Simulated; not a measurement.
# Au5Lu5, PBE: a self-consistent calculation at fixed positions

Program: an electronic-structure code (development build), plane waves with its own PAW datasets. The cell is a slab in vacuum. It was generated, and needn't be a real material.

## Input

Lengths are in Å, energies in eV and positions fractional. Keys for the starting density, mixing and convergence are left out.

```yaml
crystal:
  lattice:
    - [3.351745, 0.0, 0.0]
    - [-0.033998, 3.418214, 0.0]
    - [0.0, 0.0, 29.045897]
  atoms:
    - { symbol: Au, position: [0.018425, 0.947147, 0.028253] }
    - { symbol: Au, position: [0.077191, 0.937373, 0.146455] }
    - { symbol: Au, position: [0.034686, 0.885609, 0.269403] }
    - { symbol: Au, position: [0.042773, 0.95157, 0.387379] }
    - { symbol: Au, position: [0.105233, 0.881652, 0.50961] }
    - { symbol: Lu, position: [0.480001, 0.421069, 0.08563] }
    - { symbol: Lu, position: [0.584364, 0.427097, 0.212062] }
    - { symbol: Lu, position: [0.574657, 0.398511, 0.330006] }
    - { symbol: Lu, position: [0.581512, 0.434436, 0.449918] }
    - { symbol: Lu, position: [0.568869, 0.349121, 0.567183] }
kpoints:
  mp_grid: { grid: [5, 5, 1], shift: [0.0, 0.5, 0.0] }
magnetization:
  spin_polarized: false
scf:
  occupations: { method: fermi_dirac }
  lower_state_search: "off"
hamiltonian:
  pseudopotentials: { kind: paw }
  xc: pbe
basis:
  ecutwfc: 420
```

## Result

- Free energy: -139414.3922 eV per cell, -13941.4392 eV per atom (its zero depends on the PAW datasets)
- Energy extrapolated to zero smearing: -139414.2997 eV per cell
- Valence electrons: 220
- k-points at the start of the run: 13
- Spin: not polarised

Electrons near each atom are the smooth valence density's integral over a sphere (radii in Å: Au 1.40, Lu 1.40). The spheres may overlap, only waves up to 11 Å⁻¹ are summed, and the values aren't ionic charges.

| Atom | Electrons |
|---|---|
| Au 1 | 17.81 |
| Au 2 | 17.97 |
| Au 3 | 18.05 |
| Au 4 | 18.03 |
| Au 5 | 18.06 |
| Lu 6 | 22.98 |
| Lu 7 | 22.96 |
| Lu 8 | 23.02 |
| Lu 9 | 22.97 |
| Lu 10 | 22.87 |

Long-wave Fourier components of the smooth valence density, as its integral over the cell times exp(-iG·r), in electrons:

| h k l | d, Å | Re | Im |
|---|---|---|---|
| 0 0 1 | 29.046 | -36.6 | -104 |
| 0 0 2 | 14.523 | 28.6 | -19.7 |
| 0 0 3 | 9.682 | -17.1 | -12.0 |
| 0 0 4 | 7.261 | 9.25 | -31.6 |
| 0 0 5 | 5.809 | -2.46 | -1.65 |
| 0 0 6 | 4.841 | -12.1 | -20.5 |
| 0 0 7 | 4.149 | 1.25 | -7.48 |
| 0 0 8 | 3.631 | -20.8 | 14.6 |
| 0 1 0 | 3.418 | -18.9 | -19.6 |
| 0 1 1 | 3.395 | 11.2 | 20.0 |
| 0 1 -1 | 3.395 | 17.2 | 1.51 |
| 1 0 0 | 3.352 | -23.3 | 10.2 |
| 1 0 1 | 3.329 | 22.2 | -7.57 |
| 1 0 -1 | 3.329 | 11.8 | -19.4 |

This state isn't known to be the ground state.
